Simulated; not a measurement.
# Sb2Be2Nd2, a composed functional: a self-consistent calculation at fixed positions

Program: an electronic-structure code (development build), plane waves with its own PAW datasets. The cell is a known structure type with other elements put in, at an estimated volume. It was generated, and needn't be a real material.

## Input

Lengths are in Å, energies in eV and positions fractional. Keys for the starting density, mixing and convergence are left out.

```yaml
crystal:
  lattice:
    - [4.370251, 0.0, 0.0]
    - [-2.185125, 3.784749, 0.0]
    - [0.0, 0.0, 9.828846]
  atoms:
    - { symbol: Sb, position: [0.3333, 0.6667, 0.25] }
    - { symbol: Sb, position: [0.6666, 0.3333, 0.75] }
    - { symbol: Be, position: [0.3333, 0.6667, 0.75] }
    - { symbol: Be, position: [0.6666, 0.3333, 0.25] }
    - { symbol: Nd, position: [0.0, 0.0, 0.0] }
    - { symbol: Nd, position: [0.0, 0.0, 0.5] }
kpoints:
  mp_grid: { grid: [5, 5, 2], shift: [0.0, 0.0, 0.5] }
magnetization:
  spin_polarized: false
scf:
  occupations: { method: gaussian, width: 0.0305 }
  lower_state_search: "off"
hamiltonian:
  pseudopotentials: { kind: paw }
  xc: { exchange: rpw86, correlation: none }
basis:
  ecutwfc: 420
```

## Result

- Free energy: -27699.6662 eV per cell, -4616.6110 eV per atom (its zero depends on the PAW datasets)
- Energy extrapolated to zero smearing: -27699.6458 eV per cell
- Valence electrons: 62
- k-points at the start of the run: 9
- Spin: not polarised

Electrons near each atom are the smooth valence density's integral over a sphere (radii in Å: Sb 1.40, Be 1.31, Nd 1.40). The spheres may overlap, only waves up to 11 Å⁻¹ are summed, and the values aren't ionic charges.

| Atom | Electrons |
|---|---|
| Sb 1 | 13.24 |
| Sb 2 | 13.24 |
| Be 3 | 1.70 |
| Be 4 | 1.70 |
| Nd 5 | 11.44 |
| Nd 6 | 11.44 |

Long-wave Fourier components of the smooth valence density, as its integral over the cell times exp(-iG·r), in electrons:

| h k l | d, Å | Re | Im |
|---|---|---|---|
| 0 0 2 | 4.914 | -6.31 | 0.00 |
| 0 1 0 | 3.785 | 5.02 | 0.00 |
| 1 0 0 | 3.785 | 5.01 | 0.00 |
| 1 -1 0 | 3.785 | 5.01 | 0.00 |
| 0 1 1 | 3.532 | 16.0 | 0.00 |
| 0 1 -1 | 3.532 | -16.0 | 0.00 |
| 1 0 1 | 3.532 | -16.0 | -0.01 |
| 1 0 -1 | 3.532 | 16.0 | 0.01 |
| 1 -1 1 | 3.532 | 16.0 | 0.01 |
| 1 -1 -1 | 3.532 | -16.0 | -0.01 |
| 0 1 2 | 2.999 | 22.5 | 0.00 |
| 0 1 -2 | 2.999 | 22.5 | 0.00 |
| 1 0 2 | 2.999 | 22.5 | 0.00 |
| 1 0 -2 | 2.999 | 22.5 | 0.00 |

This state isn't known to be the ground state.
